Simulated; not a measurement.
# NbC, r2SCAN: a self-consistent calculation at fixed positions

Program: an electronic-structure code (development build), plane waves with its own PAW datasets. The cell is a known structure type with other elements put in, at an estimated volume. It was generated, and needn't be a real material.

## Input

Lengths are in Å, energies in eV and positions fractional. Keys for the starting density, mixing and convergence are left out.

```yaml
crystal:
  lattice:
    - [0.0, 2.202657, 2.202657]
    - [2.202657, 0.0, 2.202657]
    - [2.202657, 2.202657, 0.0]
  atoms:
    - { symbol: Nb, position: [0.0, 0.0, 0.0] }
    - { symbol: C, position: [0.5, 0.5, 0.5] }
kpoints:
  mp_grid: { grid: [7, 7, 7], shift: [0.0, 0.0, 0.0] }
magnetization:
  spin_polarized: false
scf:
  occupations: { method: methfessel_paxton, width: 0.01 }
  lower_state_search: "off"
hamiltonian:
  pseudopotentials: { kind: paw }
  xc: r2scan
basis:
  ecutwfc: 500
```

## Result

- Free energy: -4816.5089 eV per cell, -2408.2544 eV per atom (its zero depends on the PAW datasets)
- Energy extrapolated to zero smearing: -4816.5088 eV per cell
- Valence electrons: 17
- k-points at the start of the run: 20
- Spin: not polarised

Electrons near each atom are the smooth valence density's integral over a sphere (radii in Å: Nb 1.40, C 1.06). The spheres may overlap, only waves up to 11 Å⁻¹ are summed, and the values aren't ionic charges.

| Atom | Electrons |
|---|---|
| Nb 1 | 11.82 |
| C 2 | 4.12 |

Long-wave Fourier components of the smooth valence density, as its integral over the cell times exp(-iG·r), in electrons:

| h k l | d, Å | Re | Im |
|---|---|---|---|
| 0 0 1 | 2.543 | 3.51 | 0.00 |
| 0 1 0 | 2.543 | 3.51 | 0.00 |
| 1 0 0 | 2.543 | 3.51 | 0.00 |
| 1 1 1 | 2.543 | 3.51 | 0.00 |
| 0 1 1 | 2.203 | 5.95 | 0.00 |
| 1 0 1 | 2.203 | 5.95 | 0.00 |
| 1 1 0 | 2.203 | 5.95 | 0.00 |
| 0 1 -1 | 1.558 | 2.53 | 0.00 |
| 1 0 -1 | 1.558 | 2.53 | 0.00 |
| 1 1 2 | 1.558 | 2.53 | 0.00 |
| 1 2 1 | 1.558 | 2.53 | 0.00 |
| 1 -1 0 | 1.558 | 2.53 | 0.00 |
| 2 1 1 | 1.558 | 2.53 | 0.00 |
| 0 1 2 | 1.328 | 0.92 | 0.00 |

This state isn't known to be the ground state.
